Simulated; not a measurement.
# Re, a composed functional: a self-consistent calculation at fixed positions

Program: an electronic-structure code (development build), plane waves with its own PAW datasets. The system is an isolated atom, molecule or cluster in a periodic box.

## Input

Lengths are in Å, energies in eV and positions fractional. Keys for the starting density, mixing and convergence are left out.

```yaml
crystal:
  lattice:
    - [9.90011, 0.0, 0.0]
    - [0.0, 9.755379, 0.0]
    - [0.0, 0.0, 9.614173]
  atoms:
    - { symbol: Re, position: [0.5, 0.5, 0.5], spin: 5.0 }
kpoints:
  mp_grid: { grid: [1, 1, 1], shift: [0.0, 0.0, 0.0] }
magnetization:
  spin_polarized: true
scf:
  occupations: { method: gaussian, width: 0.0248 }
hamiltonian:
  pseudopotentials: { kind: paw }
  xc: { exchange: { rpbe: 0.4, pbe: 0.6 }, correlation: pbe }
basis:
  ecutwfc: 420
```

## Result

- Free energy: -10865.7199 eV per cell, -10865.7199 eV per atom (its zero depends on the PAW datasets)
- Energy extrapolated to zero smearing: -10865.7199 eV per cell
- Valence electrons: 15
- k-points at the start of the run: 1
- Spin: collinear
- Total spin moment of the cell: about 5.0 μB

Electrons near each atom are the smooth valence density's integral over a sphere (radii in Å: Re 1.40). The spheres may overlap, only waves up to 11 Å⁻¹ are summed, and the values aren't ionic charges. The spin moments are the program's own, from other spheres that don't overlap.

| Atom | Electrons | Spin moment, μB |
|---|---|---|
| Re 1 | 12.91 | 5.00 |

Long-wave Fourier components of the smooth valence density, as its integral over the cell times exp(-iG·r), in electrons:

| h k l | d, Å | Re | Im |
|---|---|---|---|
| 1 0 0 | 9.900 | -14.0 | 0.00 |
| 0 1 0 | 9.755 | -14.0 | 0.00 |
| 0 0 1 | 9.614 | -13.9 | 0.00 |
| 1 1 0 | 6.949 | 13.1 | 0.00 |
| 1 -1 0 | 6.949 | 13.1 | 0.00 |
| 1 0 1 | 6.897 | 13.1 | 0.00 |
| 1 0 -1 | 6.897 | 13.1 | 0.00 |
| 0 1 1 | 6.848 | 13.0 | 0.00 |
| 0 1 -1 | 6.848 | 13.0 | 0.00 |
| 1 1 1 | 5.632 | -12.3 | 0.00 |
| 1 1 -1 | 5.632 | -12.3 | 0.00 |
| 1 -1 1 | 5.632 | -12.3 | 0.00 |
| 1 -1 -1 | 5.632 | -12.3 | 0.00 |
| 2 0 0 | 4.950 | 11.6 | 0.00 |

This state isn't known to be the ground state.
